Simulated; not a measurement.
# Co2Ti2Cl6, a composed functional: a self-consistent calculation at fixed positions

Program: an electronic-structure code (development build), plane waves with its own PAW datasets. The cell is a known structure type with other elements put in, then strained and with its atoms displaced. It was generated, and needn't be a real material.

## Input

Lengths are in Å, energies in eV and positions fractional. Keys for the starting density, mixing and convergence are left out.

```yaml
crystal:
  lattice:
    - [3.21738, 5.638166, 0.161024]
    - [-3.268144, 5.667474, 0.202704]
    - [-0.021159, -3.576686, 5.712783]
  atoms:
    - { symbol: Co, position: [0.343012, 0.340375, 0.017951] }
    - { symbol: Co, position: [0.637149, 0.663365, 0.963042] }
    - { symbol: Ti, position: [0.169264, 0.144808, 0.436515] }
    - { symbol: Ti, position: [0.798754, 0.857474, 0.544954] }
    - { symbol: Cl, position: [0.558879, 0.958049, 0.746005] }
    - { symbol: Cl, position: [0.237388, 0.553197, 0.736769] }
    - { symbol: Cl, position: [0.939463, 0.230341, 0.713393] }
    - { symbol: Cl, position: [0.438301, 0.060907, 0.240522] }
    - { symbol: Cl, position: [0.778702, 0.413196, 0.256589] }
    - { symbol: Cl, position: [0.067866, 0.742032, 0.281399] }
kpoints:
  mp_grid: { grid: [4, 4, 3], shift: [0.5, 0.5, 0.5] }
magnetization:
  spin_polarized: false
scf:
  occupations: { method: fermi_dirac }
  lower_state_search: "off"
hamiltonian:
  pseudopotentials: { kind: paw }
  xc: { exchange: { rpw86: 0.25, b88: 0.75 }, correlation: pbe }
basis:
  ecutwfc: 420
```

## Result

- Free energy: -21816.8442 eV per cell, -2181.6844 eV per atom (its zero depends on the PAW datasets)
- Energy extrapolated to zero smearing: -21816.5439 eV per cell
- Valence electrons: 100
- k-points at the start of the run: 24
- Spin: not polarised

Electrons near each atom are the smooth valence density's integral over a sphere (radii in Å: Co 1.39, Ti 1.40, Cl 1.28). The spheres may overlap, only waves up to 11 Å⁻¹ are summed, and the values aren't ionic charges.

| Atom | Electrons |
|---|---|
| Co 1 | 16.14 |
| Co 2 | 16.04 |
| Ti 3 | 10.81 |
| Ti 4 | 10.86 |
| Cl 5 | 6.37 |
| Cl 6 | 6.23 |
| Cl 7 | 6.21 |
| Cl 8 | 6.31 |
| Cl 9 | 6.25 |
| Cl 10 | 6.20 |

Long-wave Fourier components of the smooth valence density, as its integral over the cell times exp(-iG·r), in electrons:

| h k l | d, Å | Re | Im |
|---|---|---|---|
| 0 0 1 | 5.824 | 8.35 | 0.65 |
| 0 1 0 | 5.440 | -2.95 | -1.60 |
| 1 0 0 | 5.369 | -9.18 | -0.77 |
| 1 1 -1 | 5.271 | -1.19 | 0.45 |
| 1 1 0 | 4.887 | -22.6 | -0.38 |
| 1 0 -1 | 4.671 | -19.5 | 0.45 |
| 0 1 -1 | 4.649 | -18.9 | 0.53 |
| 0 1 1 | 3.529 | -29.2 | -1.02 |
| 1 0 1 | 3.481 | -30.1 | -4.54 |
| 1 1 -2 | 3.351 | -27.3 | 0.40 |
| 1 2 -1 | 3.266 | 32.0 | -0.86 |
| 2 1 -1 | 3.243 | 28.5 | 3.43 |
| 1 -1 0 | 3.243 | 28.0 | 4.14 |
| 1 1 1 | 3.062 | -4.43 | -0.27 |

This state isn't known to be the ground state.
